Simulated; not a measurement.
# Cu2Co2Se4, r2SCAN with spin-orbit coupling: a self-consistent calculation at fixed positions

Program: an electronic-structure code (development build), plane waves with its own PAW datasets. The cell is a known structure type with other elements put in, at an estimated volume. It was generated, and needn't be a real material.

## Input

Lengths are in Å, energies in eV and positions fractional. Keys for the starting density, mixing and convergence are left out.

```yaml
crystal:
  lattice:
    - [0.0, 5.548713, 0.0]
    - [5.548713, 0.0, 0.0]
    - [2.774356, 2.774356, -5.443942]
  atoms:
    - { symbol: Cu, position: [0.0, 0.0, 0.0], spin: 1, spin_axis: [0.41344, 0.41344, -0.81126] }
    - { symbol: Cu, position: [0.75, 0.25, 0.5], spin: -1, spin_axis: [0.41344, 0.41344, -0.81126] }
    - { symbol: Co, position: [0.5, 0.5, 0.0], spin: 3, spin_axis: [0.41344, 0.41344, -0.81126] }
    - { symbol: Co, position: [0.25, 0.75, 0.5], spin: -3, spin_axis: [0.41344, 0.41344, -0.81126] }
    - { symbol: Se, position: [0.375, 0.37562, 0.75] }
    - { symbol: Se, position: [0.62438, 0.125, 0.25] }
    - { symbol: Se, position: [0.875, 0.87438, 0.75] }
    - { symbol: Se, position: [0.12562, 0.625, 0.25] }
kpoints:
  mp_grid: { grid: [4, 4, 4], shift: [0.0, 0.0, 0.5] }
magnetization:
  noncollinear: true
  spin_orbit: true
scf:
  occupations: { method: fermi_dirac, width: 0.1227 }
hamiltonian:
  pseudopotentials: { kind: paw_fr }
  xc: r2scan
basis:
  ecutwfc: 500
```

## Result

- Free energy: -45420.8371 eV per cell, -5677.6046 eV per atom (its zero depends on the PAW datasets)
- Energy extrapolated to zero smearing: -45420.6807 eV per cell
- Valence electrons: 136
- k-points at the start of the run: 40
- Spin: spinor wavefunctions
- Total spin moment of the cell: about (0.0, 0.0, 0.0) μB

Electrons near each atom are the smooth valence density's integral over a sphere (radii in Å: Cu 1.40, Co 1.39, Se 1.40). The spheres may overlap, only waves up to 11 Å⁻¹ are summed, and the values aren't ionic charges. The spin moments are the program's own, under a smooth weight round each atom that overlaps its neighbours', so an atom can show some of a neighbour's spin and they needn't add up to the total.

| Atom | Electrons | Spin moment (x, y, z), μB |
|---|---|---|
| Cu 1 | 18.61 | -0.01, 0.00, 0.01 |
| Cu 2 | 18.61 | 0.00, 0.01, -0.01 |
| Co 3 | 16.42 | 0.88, 0.88, -1.73 |
| Co 4 | 16.42 | -0.88, -0.88, 1.73 |
| Se 5 | 15.17 | 0.00, 0.00, 0.00 |
| Se 6 | 15.17 | 0.00, 0.00, 0.00 |
| Se 7 | 15.17 | 0.00, 0.00, 0.00 |
| Se 8 | 15.17 | 0.00, 0.00, 0.00 |

Long-wave Fourier components of the smooth valence density, as its integral over the cell times exp(-iG·r), in electrons:

| h k l | d, Å | Re | Im |
|---|---|---|---|
| 0 1 0 | 4.944 | 2.01 | -2.01 |
| 1 0 0 | 4.944 | 2.01 | 2.01 |
| 0 1 1 | 4.944 | 2.01 | 2.01 |
| 1 0 1 | 4.944 | 2.01 | -2.01 |
| 1 1 0 | 3.183 | 55.5 | 45.2 |
| 1 -1 1 | 3.183 | 55.5 | 45.2 |
| 1 -1 -1 | 3.183 | 55.5 | -45.2 |
| 1 1 2 | 3.183 | 55.5 | -45.2 |
| 0 1 -1 | 3.037 | 2.13 | 2.13 |
| 1 0 -1 | 3.037 | 2.13 | -2.13 |
| 0 1 2 | 3.037 | 2.13 | -2.13 |
| 1 0 2 | 3.037 | 2.13 | 2.13 |
| 0 2 1 | 2.774 | 10.8 | 0.00 |
| 2 0 1 | 2.774 | 10.8 | 0.00 |

This state isn't known to be the ground state.
